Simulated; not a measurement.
# YIn2As2Ca2H2Br2, PBE: a self-consistent calculation at fixed positions

Program: an electronic-structure code (development build), plane waves with its own PAW datasets. The cell is a stack of two films. It was generated, and needn't be a real material.

## Input

Lengths are in Å, energies in eV and positions fractional. Keys for the starting density, mixing and convergence are left out.

```yaml
crystal:
  lattice:
    - [3.935985, -0.029168, 0.005007]
    - [-0.061569, 8.459535, 0.068013]
    - [0.010149, 0.065311, 8.008313]
  atoms:
    - { symbol: "Y", position: [0.763523, 0.368635, 0.142789] }
    - { symbol: In, position: [0.743247, 0.956814, 0.342583] }
    - { symbol: In, position: [0.256397, 0.680418, 0.413795] }
    - { symbol: As, position: [0.26243, 0.127892, 0.235052] }
    - { symbol: As, position: [0.254537, 0.607391, 0.056227] }
    - { symbol: Ca, position: [0.89609, 0.812637, 0.820516] }
    - { symbol: Ca, position: [0.396894, 0.52963, 0.602961] }
    - { symbol: H, position: [0.397964, 0.674594, 0.820306] }
    - { symbol: H, position: [0.902432, 0.671207, 0.604637] }
    - { symbol: Br, position: [0.893369, 0.34286, 0.819767] }
    - { symbol: Br, position: [0.396228, 0.001542, 0.609817] }
kpoints:
  mp_grid: { grid: [5, 2, 3], shift: [0.0, 0.0, 0.5] }
magnetization:
  spin_polarized: false
scf:
  occupations: { method: fermi_dirac }
  lower_state_search: "off"
hamiltonian:
  pseudopotentials: { kind: paw }
  xc: pbe
basis:
  ecutwfc: 420
```

## Result

- Free energy: -33989.1095 eV per cell, -3089.9190 eV per atom (its zero depends on the PAW datasets)
- Energy extrapolated to zero smearing: -33989.0429 eV per cell
- Valence electrons: 103
- k-points at the start of the run: 16
- Spin: not polarised

Electrons near each atom are the smooth valence density's integral over a sphere (radii in Å: Y 1.40, In 1.40, As 1.40, Ca 1.40, H 0.66, Br 1.40). The spheres may overlap, only waves up to 11 Å⁻¹ are summed, and the values aren't ionic charges.

| Atom | Electrons |
|---|---|
| Y 1 | 8.85 |
| In 2 | 11.56 |
| In 3 | 11.88 |
| As 4 | 14.16 |
| As 5 | 14.00 |
| Ca 6 | 8.44 |
| Ca 7 | 9.07 |
| H 8 | 0.66 |
| H 9 | 0.67 |
| Br 10 | 6.15 |
| Br 11 | 6.17 |

Long-wave Fourier components of the smooth valence density, as its integral over the cell times exp(-iG·r), in electrons:

| h k l | d, Å | Re | Im |
|---|---|---|---|
| 0 1 0 | 8.458 | -4.92 | 12.0 |
| 0 0 1 | 8.008 | -1.88 | -18.0 |
| 0 1 1 | 5.863 | -20.9 | -16.9 |
| 0 1 -1 | 5.768 | -3.37 | 1.99 |
| 0 2 0 | 4.229 | 6.82 | -14.4 |
| 0 0 2 | 4.004 | -8.31 | -2.43 |
| 1 0 0 | 3.936 | -1.57 | -16.9 |
| 0 2 1 | 3.765 | -22.6 | -1.93 |
| 0 2 -1 | 3.715 | 7.14 | 5.22 |
| 0 1 2 | 3.642 | -31.1 | 31.2 |
| 0 1 -2 | 3.596 | -8.27 | -0.02 |
| 1 -1 0 | 3.588 | -6.69 | 9.52 |
| 1 1 0 | 3.548 | 9.23 | 11.2 |
| 1 0 1 | 3.536 | 0.28 | 4.93 |

This state isn't known to be the ground state.
